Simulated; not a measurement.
# Se4Ga2Cd, r2SCANh: a self-consistent calculation at fixed positions

Program: an electronic-structure code (development build), plane waves with its own PAW datasets. The cell matches entry 1537373 of the Crystallography Open Database, at 1.023 times its volume per atom.

## Input

Lengths are in Å, energies in eV and positions fractional. Keys for the starting density, mixing and convergence are left out.

```yaml
crystal:
  lattice:
    - [0.0, 5.786112, 0.0]
    - [5.786112, 0.0, 0.0]
    - [2.893056, 2.893056, -5.405275]
  atoms:
    - { symbol: Se, position: [0.39, 0.38, 0.74] }
    - { symbol: Se, position: [0.62, 0.13, 0.26] }
    - { symbol: Se, position: [0.87, 0.88, 0.74] }
    - { symbol: Se, position: [0.12, 0.61, 0.26] }
    - { symbol: Ga, position: [0.75, 0.25, 0.5] }
    - { symbol: Ga, position: [0.5, 0.5, 0.0] }
    - { symbol: Cd, position: [0.0, 0.0, 0.0] }
kpoints:
  mp_grid: { grid: [2, 2, 2], shift: [0, 0, 0] }
magnetization:
  spin_polarized: false
scf:
  occupations: { method: fermi_dirac }
hamiltonian:
  pseudopotentials: { kind: paw }
  xc: r2scanh
basis:
  ecutwfc: 500
```

## Result

The hybrid ran on the mesh above. Its free energy and density were then corrected to a 4×4×4 mesh, by adding the change that an r2SCAN run showed between the two meshes.

- Free energy: -37764.0383 eV per cell, -5394.8626 eV per atom (its zero depends on the PAW datasets)
- Valence electrons: 110
- k-points at the start of the run: 4
- Spin: not polarised

Electrons near each atom are the smooth valence density's integral over a sphere (radii in Å: Se 1.40, Ga 1.40, Cd 1.40). The spheres may overlap, only waves up to 11 Å⁻¹ are summed, and the values aren't ionic charges.

| Atom | Electrons |
|---|---|
| Se 1 | 15.12 |
| Se 2 | 15.12 |
| Se 3 | 15.12 |
| Se 4 | 15.12 |
| Ga 5 | 12.16 |
| Ga 6 | 12.00 |
| Cd 7 | 18.89 |

Long-wave Fourier components of the smooth valence density, as its integral over the cell times exp(-iG·r), in electrons:

| h k l | d, Å | Re | Im |
|---|---|---|---|
| 0 0 1 | 5.405 | 13.8 | 0.00 |
| 0 1 0 | 5.101 | 4.79 | -12.3 |
| 0 1 1 | 5.101 | 4.79 | 12.3 |
| 1 0 0 | 5.101 | 4.79 | 12.3 |
| 1 0 1 | 5.101 | 4.79 | -12.3 |
| 1 1 1 | 4.091 | 15.7 | 0.00 |
| 1 -1 0 | 4.091 | 15.7 | 0.00 |
| 1 1 0 | 3.262 | 33.0 | 45.8 |
| 1 1 2 | 3.262 | 33.0 | -45.8 |
| 1 -1 1 | 3.262 | 33.0 | 45.8 |
| 1 -1 -1 | 3.262 | 33.0 | -45.8 |
| 0 1 2 | 3.059 | 5.64 | -8.06 |
| 0 1 -1 | 3.059 | 5.64 | 8.06 |
| 1 0 2 | 3.059 | 5.64 | 8.06 |

This state isn't known to be the ground state.
